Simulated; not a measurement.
# Se4TiZr, PBE: a self-consistent calculation at fixed positions

Program: an electronic-structure code (development build), plane waves with its own PAW datasets. The cell matches entry 1523424 of the Crystallography Open Database, at 1.008 times its volume per atom.

## Input

Lengths are in Å, energies in eV and positions fractional. Keys for the starting density, mixing and convergence are left out.

```yaml
crystal:
  lattice:
    - [6.115718, 0.0, 0.0]
    - [0.0, 3.678454, 0.0]
    - [0.0, 0.0, 6.215976]
  atoms:
    - { symbol: Se, position: [0.25, 0.0, 0.33] }
    - { symbol: Se, position: [0.75, 0.0, 0.67] }
    - { symbol: Ti, position: [0.0, 0.0, 0.0] }
    - { symbol: Se, position: [0.25, 0.5, 0.83] }
    - { symbol: Se, position: [0.75, 0.5, 0.17] }
    - { symbol: Zr, position: [0.0, 0.5, 0.5] }
kpoints:
  mp_grid: { grid: [3, 5, 3], shift: [0.5, 0.0, 0.5] }
magnetization:
  spin_polarized: false
scf:
  occupations: { method: fermi_dirac }
  lower_state_search: "off"
hamiltonian:
  pseudopotentials: { kind: paw }
  xc: pbe
basis:
  ecutwfc: 420
```

## Result

- Free energy: -28566.8509 eV per cell, -4761.1418 eV per atom (its zero depends on the PAW datasets)
- Energy extrapolated to zero smearing: -28566.8328 eV per cell
- Valence electrons: 88
- k-points at the start of the run: 15
- Spin: not polarised

Electrons near each atom are the smooth valence density's integral over a sphere (radii in Å: Se 1.40, Ti 1.40, Zr 1.40). The spheres may overlap, only waves up to 11 Å⁻¹ are summed, and the values aren't ionic charges.

| Atom | Electrons |
|---|---|
| Se 1 | 15.15 |
| Se 2 | 15.15 |
| Ti 3 | 10.86 |
| Se 4 | 15.10 |
| Se 5 | 15.10 |
| Zr 6 | 10.21 |

Long-wave Fourier components of the smooth valence density, as its integral over the cell times exp(-iG·r), in electrons:

| h k l | d, Å | Re | Im |
|---|---|---|---|
| 0 0 1 | 6.216 | 0.53 | 0.00 |
| 1 0 0 | 6.116 | 20.1 | 0.00 |
| 1 0 1 | 4.359 | 0.86 | 0.00 |
| 1 0 -1 | 4.359 | 0.89 | 0.00 |
| 0 1 0 | 3.679 | 1.10 | 0.00 |
| 0 1 1 | 3.166 | -7.99 | 0.00 |
| 0 1 -1 | 3.166 | -7.99 | 0.00 |
| 1 1 0 | 3.152 | 1.29 | 0.00 |
| 1 -1 0 | 3.152 | 1.29 | 0.00 |
| 0 0 2 | 3.108 | -10.4 | 0.00 |
| 2 0 0 | 3.058 | -30.7 | 0.00 |
| 1 1 1 | 2.811 | -24.4 | 0.00 |
| 1 1 -1 | 2.811 | 48.8 | 0.00 |
| 1 -1 1 | 2.811 | -24.4 | 0.00 |

This state isn't known to be the ground state.
